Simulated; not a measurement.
# Pb2, r2SCAN: a self-consistent calculation at fixed positions

Program: an electronic-structure code (development build), plane waves with its own PAW datasets. The cell is a known structure type with other elements put in, at an estimated volume. It was generated, and needn't be a real material.

## Input

Lengths are in Å, energies in eV and positions fractional. Keys for the starting density, mixing and convergence are left out.

```yaml
crystal:
  lattice:
    - [3.573014, 0.0, 0.0]
    - [-1.786507, 3.094324, 0.0]
    - [0.0, 0.0, 5.599803]
  atoms:
    - { symbol: Pb, position: [0.33333, 0.66667, 0.25] }
    - { symbol: Pb, position: [0.66666, 0.33333, 0.75] }
kpoints:
  mp_grid: { grid: [6, 6, 3], shift: [0.0, 0.0, 0.5] }
magnetization:
  spin_polarized: false
scf:
  occupations: { method: fermi_dirac }
  lower_state_search: "off"
hamiltonian:
  pseudopotentials: { kind: paw }
  xc: r2scan
basis:
  ecutwfc: 500
```

## Result

- Free energy: -23841.5782 eV per cell, -11920.7891 eV per atom (its zero depends on the PAW datasets)
- Energy extrapolated to zero smearing: -23841.5591 eV per cell
- Valence electrons: 28
- k-points at the start of the run: 14
- Spin: not polarised

Electrons near each atom are the smooth valence density's integral over a sphere (radii in Å: Pb 1.40). The spheres may overlap, only waves up to 11 Å⁻¹ are summed, and the values aren't ionic charges.

| Atom | Electrons |
|---|---|
| Pb 1 | 11.96 |
| Pb 2 | 11.96 |

Long-wave Fourier components of the smooth valence density, as its integral over the cell times exp(-iG·r), in electrons:

| h k l | d, Å | Re | Im |
|---|---|---|---|
| 0 1 0 | 3.094 | -7.72 | 0.00 |
| 1 0 0 | 3.094 | -7.72 | 0.00 |
| 1 -1 0 | 3.094 | -7.72 | 0.00 |
| 0 0 2 | 2.800 | -13.8 | 0.00 |
| 0 1 1 | 2.708 | 11.5 | 0.00 |
| 0 1 -1 | 2.708 | -11.5 | 0.00 |
| 1 0 1 | 2.708 | -11.5 | 0.00 |
| 1 0 -1 | 2.708 | 11.5 | 0.00 |
| 1 -1 1 | 2.708 | 11.5 | 0.00 |
| 1 -1 -1 | 2.708 | -11.5 | 0.00 |
| 0 1 2 | 2.076 | 4.56 | 0.00 |
| 0 1 -2 | 2.076 | 4.56 | 0.00 |
| 1 0 2 | 2.076 | 4.56 | 0.00 |
| 1 0 -2 | 2.076 | 4.56 | 0.00 |

This state isn't known to be the ground state.
